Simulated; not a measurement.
# Tm2Pd4Si4, LDA: a self-consistent calculation at fixed positions

Program: an electronic-structure code (development build), plane waves with its own PAW datasets. The cell is strained, with displaced atoms. It was generated, and needn't be a real material.

## Input

Lengths are in Å, energies in eV and positions fractional. Keys for the starting density, mixing and convergence are left out.

```yaml
crystal:
  lattice:
    - [-2.108225, 6.03677, 4.830117]
    - [3.995778, -0.05074, -0.028387]
    - [2.006745, 1.95477, -4.800682]
  atoms:
    - { symbol: Tm, position: [0.999628, 0.977262, 0.019133] }
    - { symbol: Tm, position: [0.513452, 0.977791, 0.53322] }
    - { symbol: Pd, position: [0.378379, 0.267799, 0.900214] }
    - { symbol: Pd, position: [0.851912, 0.220455, 0.374571] }
    - { symbol: Pd, position: [0.130029, 0.741224, 0.615105] }
    - { symbol: Pd, position: [0.625932, 0.715703, 0.146914] }
    - { symbol: Si, position: [0.18155, 0.363312, 0.447583] }
    - { symbol: Si, position: [0.68295, 0.314931, 0.939314] }
    - { symbol: Si, position: [0.309135, 0.600555, 0.06006] }
    - { symbol: Si, position: [0.816811, 0.607696, 0.566965] }
kpoints:
  mp_grid: { grid: [3, 5, 4], shift: [0.0, 0.5, 0.5] }
magnetization:
  spin_polarized: true
scf:
  occupations: { method: fermi_dirac }
hamiltonian:
  pseudopotentials: { kind: paw }
  xc: lda
basis:
  ecutwfc: 420
```

## Result

- Free energy: -55185.6080 eV per cell, -5518.5608 eV per atom (its zero depends on the PAW datasets)
- Energy extrapolated to zero smearing: -55185.2447 eV per cell
- Valence electrons: 134
- k-points at the start of the run: 30
- Spin: collinear
- Total spin moment of the cell: about 2.7 μB

Electrons near each atom are the smooth valence density's integral over a sphere (radii in Å: Tm 1.40, Pd 1.40, Si 1.40). The spheres may overlap, only waves up to 11 Å⁻¹ are summed, and the values aren't ionic charges. The spin moments are the program's own, from other spheres that don't overlap.

| Atom | Electrons | Spin moment, μB |
|---|---|---|
| Tm 1 | 20.93 | 1.36 |
| Tm 2 | 20.96 | 1.36 |
| Pd 3 | 17.94 | 0.00 |
| Pd 4 | 17.95 | 0.00 |
| Pd 5 | 17.92 | 0.00 |
| Pd 6 | 17.97 | 0.00 |
| Si 7 | 4.05 | 0.00 |
| Si 8 | 4.16 | 0.00 |
| Si 9 | 4.21 | 0.00 |
| Si 10 | 4.22 | 0.00 |

Long-wave Fourier components of the smooth valence density, as its integral over the cell times exp(-iG·r), in electrons:

| h k l | d, Å | Re | Im |
|---|---|---|---|
| 1 0 0 | 7.394 | -2.14 | 3.33 |
| 0 0 1 | 4.974 | -0.36 | -1.99 |
| 1 0 -1 | 4.793 | -21.4 | 0.01 |
| 1 -1 -1 | 3.706 | 36.0 | 0.38 |
| 2 0 0 | 3.697 | 25.7 | -3.60 |
| 1 0 1 | 3.678 | 30.3 | -6.90 |
| 0 1 0 | 3.669 | 27.4 | 4.10 |
| 1 -1 0 | 3.537 | 2.04 | 1.52 |
| 0 1 1 | 3.484 | -3.47 | -2.97 |
| 2 0 -1 | 3.467 | 3.94 | 2.54 |
| 2 -1 -1 | 3.165 | -0.39 | -1.24 |
| 1 1 0 | 3.083 | 5.07 | 4.79 |
| 2 -1 0 | 2.861 | -10.9 | -5.46 |
| 1 1 1 | 2.789 | -9.39 | -3.45 |

This state isn't known to be the ground state. An open f shell has many self-consistent states, and a run often ends in a higher one.
